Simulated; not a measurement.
# Cl4Au, PBE: a self-consistent calculation at fixed positions

Program: an electronic-structure code (development build), plane waves with its own PAW datasets. The cell is a known structure type with other elements put in, at an estimated volume. It was generated, and needn't be a real material.

## Input

Lengths are in Å, energies in eV and positions fractional. Keys for the starting density, mixing and convergence are left out.

```yaml
crystal:
  lattice:
    - [4.054738, 4.257756, 0.0]
    - [4.054738, -4.257756, 0.0]
    - [0.0, 0.0, -3.641031]
  atoms:
    - { symbol: Cl, position: [0.1894, 0.8106, 0.5] }
    - { symbol: Cl, position: [0.8106, 0.1894, 0.5] }
    - { symbol: Au, position: [0.0, 0.0, 0.0] }
    - { symbol: Cl, position: [0.2852, 0.2852, 0.0] }
    - { symbol: Cl, position: [0.7148, 0.7148, 0.0] }
kpoints:
  mp_grid: { grid: [3, 3, 5], shift: [0.5, 0.5, 0.0] }
magnetization:
  spin_polarized: false
scf:
  occupations: { method: fermi_dirac }
  lower_state_search: "off"
hamiltonian:
  pseudopotentials: { kind: paw }
  xc: pbe
basis:
  ecutwfc: 420
```

## Result

- Free energy: -17467.4221 eV per cell, -3493.4844 eV per atom (its zero depends on the PAW datasets)
- Energy extrapolated to zero smearing: -17467.3589 eV per cell
- Valence electrons: 47
- k-points at the start of the run: 12
- Spin: not polarised

Electrons near each atom are the smooth valence density's integral over a sphere (radii in Å: Cl 1.28, Au 1.40). The spheres may overlap, only waves up to 11 Å⁻¹ are summed, and the values aren't ionic charges.

| Atom | Electrons |
|---|---|
| Cl 1 | 6.16 |
| Cl 2 | 6.16 |
| Au 3 | 17.96 |
| Cl 4 | 6.16 |
| Cl 5 | 6.16 |

Long-wave Fourier components of the smooth valence density, as its integral over the cell times exp(-iG·r), in electrons:

| h k l | d, Å | Re | Im |
|---|---|---|---|
| 0 1 0 | 5.873 | 18.1 | 0.00 |
| 1 0 0 | 5.873 | 18.1 | 0.00 |
| 1 -1 0 | 4.258 | 17.3 | 0.00 |
| 1 1 0 | 4.055 | 14.6 | 0.00 |
| 0 0 1 | 3.641 | 13.2 | 0.00 |
| 0 1 1 | 3.095 | 7.64 | 0.00 |
| 0 1 -1 | 3.095 | 7.64 | 0.00 |
| 1 0 1 | 3.095 | 7.64 | 0.00 |
| 1 0 -1 | 3.095 | 7.64 | 0.00 |
| 0 2 0 | 2.936 | 0.49 | 0.00 |
| 2 0 0 | 2.936 | 0.49 | 0.00 |
| 1 -1 1 | 2.767 | 21.2 | 0.00 |
| 1 -1 -1 | 2.767 | 21.2 | 0.00 |
| 1 1 1 | 2.709 | -0.74 | 0.00 |

This state isn't known to be the ground state.
